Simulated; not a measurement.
# S6Ba2Ag2Er2, PBE: a self-consistent calculation at fixed positions

Program: an electronic-structure code (development build), plane waves with its own PAW datasets. The cell is strained, with displaced atoms. It was generated, and needn't be a real material.

## Input

Lengths are in Å, energies in eV and positions fractional. Keys for the starting density, mixing and convergence are left out.

```yaml
crystal:
  lattice:
    - [-0.052729, 4.151154, -0.031657]
    - [8.72002, -2.189469, -0.076161]
    - [2.040569, 0.039746, -8.436118]
  atoms:
    - { symbol: S, position: [0.518029, 0.012843, 0.472434] }
    - { symbol: S, position: [0.65654, 0.352312, 0.689779] }
    - { symbol: S, position: [0.325787, 0.636342, 0.326965] }
    - { symbol: S, position: [0.978667, 0.002575, 0.981884] }
    - { symbol: S, position: [0.28612, 0.648519, 0.858546] }
    - { symbol: S, position: [0.685917, 0.356778, 0.138653] }
    - { symbol: Ba, position: [0.094534, 0.260827, 0.427721] }
    - { symbol: Ba, position: [0.830931, 0.729479, 0.559327] }
    - { symbol: Ag, position: [0.514091, 0.031178, 0.788498] }
    - { symbol: Ag, position: [0.469484, 0.95322, 0.203992] }
    - { symbol: Er, position: [0.127469, 0.286128, 0.935674] }
    - { symbol: Er, position: [0.885332, 0.671636, 0.060931] }
kpoints:
  mp_grid: { grid: [5, 2, 2], shift: [0.0, 0.0, 0.5] }
magnetization:
  spin_polarized: false
scf:
  occupations: { method: fermi_dirac, width: 0.119 }
  lower_state_search: "off"
hamiltonian:
  pseudopotentials: { kind: paw }
  xc: pbe
basis:
  ecutwfc: 420
```

## Result

- Free energy: -56681.7420 eV per cell, -4723.4785 eV per atom (its zero depends on the PAW datasets)
- Energy extrapolated to zero smearing: -56680.9667 eV per cell
- Valence electrons: 138
- k-points at the start of the run: 10
- Spin: not polarised

Electrons near each atom are the smooth valence density's integral over a sphere (radii in Å: S 1.32, Ba 1.40, Ag 1.40, Er 1.40). The spheres may overlap, only waves up to 11 Å⁻¹ are summed, and the values aren't ionic charges.

| Atom | Electrons |
|---|---|
| S 1 | 5.39 |
| S 2 | 5.26 |
| S 3 | 5.28 |
| S 4 | 5.44 |
| S 5 | 5.34 |
| S 6 | 5.34 |
| Ba 7 | 7.42 |
| Ba 8 | 7.37 |
| Ag 9 | 17.93 |
| Ag 10 | 17.94 |
| Er 11 | 19.98 |
| Er 12 | 19.95 |

Long-wave Fourier components of the smooth valence density, as the integral over the cell of the density times exp(-iG·r), in electrons:

| h k l | d, Å | Re | Im |
|---|---|---|---|
| 0 1 0 | 8.426 | 16.0 | -0.95 |
| 0 0 1 | 8.413 | 34.2 | -0.04 |
| 0 1 1 | 6.854 | 13.0 | 1.02 |
| 0 1 -1 | 5.334 | -20.2 | -3.00 |
| 0 2 0 | 4.213 | -4.90 | -5.71 |
| 0 0 2 | 4.207 | 6.61 | 2.80 |
| 0 2 1 | 4.203 | -1.90 | -5.29 |
| 0 1 2 | 4.198 | 0.83 | 2.94 |
| 1 -1 0 | 4.057 | -17.2 | -0.73 |
| 1 0 0 | 4.003 | -4.57 | -0.35 |
| 1 0 1 | 3.722 | 17.6 | -2.66 |
| 1 -1 -1 | 3.718 | 7.93 | -6.26 |
| 1 -1 1 | 3.593 | -0.21 | -0.50 |
| 1 0 -1 | 3.515 | 13.6 | -1.98 |

This state isn't known to be the ground state. Spin polarisation was switched off, and a magnetic state may lie much lower.
